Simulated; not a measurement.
# Ga2CaAl2, r2SCAN: a self-consistent calculation at fixed positions

Program: an electronic-structure code (development build), plane waves with its own PAW datasets. The cell is strained, with displaced atoms. It was generated, and needn't be a real material.

## Input

Lengths are in Å, energies in eV and positions fractional. Keys for the starting density, mixing and convergence are left out.

```yaml
crystal:
  lattice:
    - [-0.003017, 4.335787, 0.060076]
    - [4.242605, -0.003017, 0.030488]
    - [2.080543, 2.089043, -5.419968]
  atoms:
    - { symbol: Ga, position: [0.389042, 0.392849, 0.22538] }
    - { symbol: Ga, position: [0.608428, 0.601767, 0.783876] }
    - { symbol: Ca, position: [0.001618, 0.996295, 0.998726] }
    - { symbol: Al, position: [0.75189, 0.252655, 0.502674] }
    - { symbol: Al, position: [0.250198, 0.739846, 0.499121] }
kpoints:
  mp_grid: { grid: [5, 5, 4], shift: [0.0, 0.0, 0.0] }
magnetization:
  spin_polarized: false
scf:
  occupations: { method: fermi_dirac }
  lower_state_search: "off"
hamiltonian:
  pseudopotentials: { kind: paw }
  xc: r2scan
basis:
  ecutwfc: 500
```

## Result

- Free energy: -10485.0406 eV per cell, -2097.0081 eV per atom (its zero depends on the PAW datasets)
- Energy extrapolated to zero smearing: -10485.0174 eV per cell
- Valence electrons: 42
- k-points at the start of the run: 51
- Spin: not polarised

Electrons near each atom are the smooth valence density's integral over a sphere (radii in Å: Ga 1.40, Ca 1.40, Al 1.40). The spheres may overlap, only waves up to 11 Å⁻¹ are summed, and the values aren't ionic charges.

| Atom | Electrons |
|---|---|
| Ga 1 | 12.31 |
| Ga 2 | 12.29 |
| Ca 3 | 8.39 |
| Al 4 | 2.06 |
| Al 5 | 2.06 |

Long-wave Fourier components of the smooth valence density, as the integral over the cell of the density times exp(-iG·r), in electrons:

| h k l | d, Å | Re | Im |
|---|---|---|---|
| 0 0 1 | 5.463 | 8.48 | -0.03 |
| 1 0 0 | 4.068 | -9.34 | -0.20 |
| 1 0 1 | 3.991 | -9.23 | 0.33 |
| 0 1 0 | 3.974 | -9.83 | -0.12 |
| 0 1 1 | 3.936 | -8.59 | 0.41 |
| 1 -1 0 | 3.034 | 22.9 | -0.32 |
| 1 1 1 | 3.029 | 22.8 | 0.03 |
| 1 0 -1 | 2.828 | 13.9 | 0.22 |
| 0 1 -1 | 2.783 | 13.2 | 0.45 |
| 1 0 2 | 2.751 | 13.7 | -0.40 |
| 0 1 2 | 2.744 | 14.1 | -0.17 |
| 0 0 2 | 2.732 | -10.5 | 1.02 |
| 1 1 0 | 2.683 | 9.35 | 0.17 |
| 1 -1 -1 | 2.663 | 8.00 | -0.17 |

This state isn't known to be the ground state.
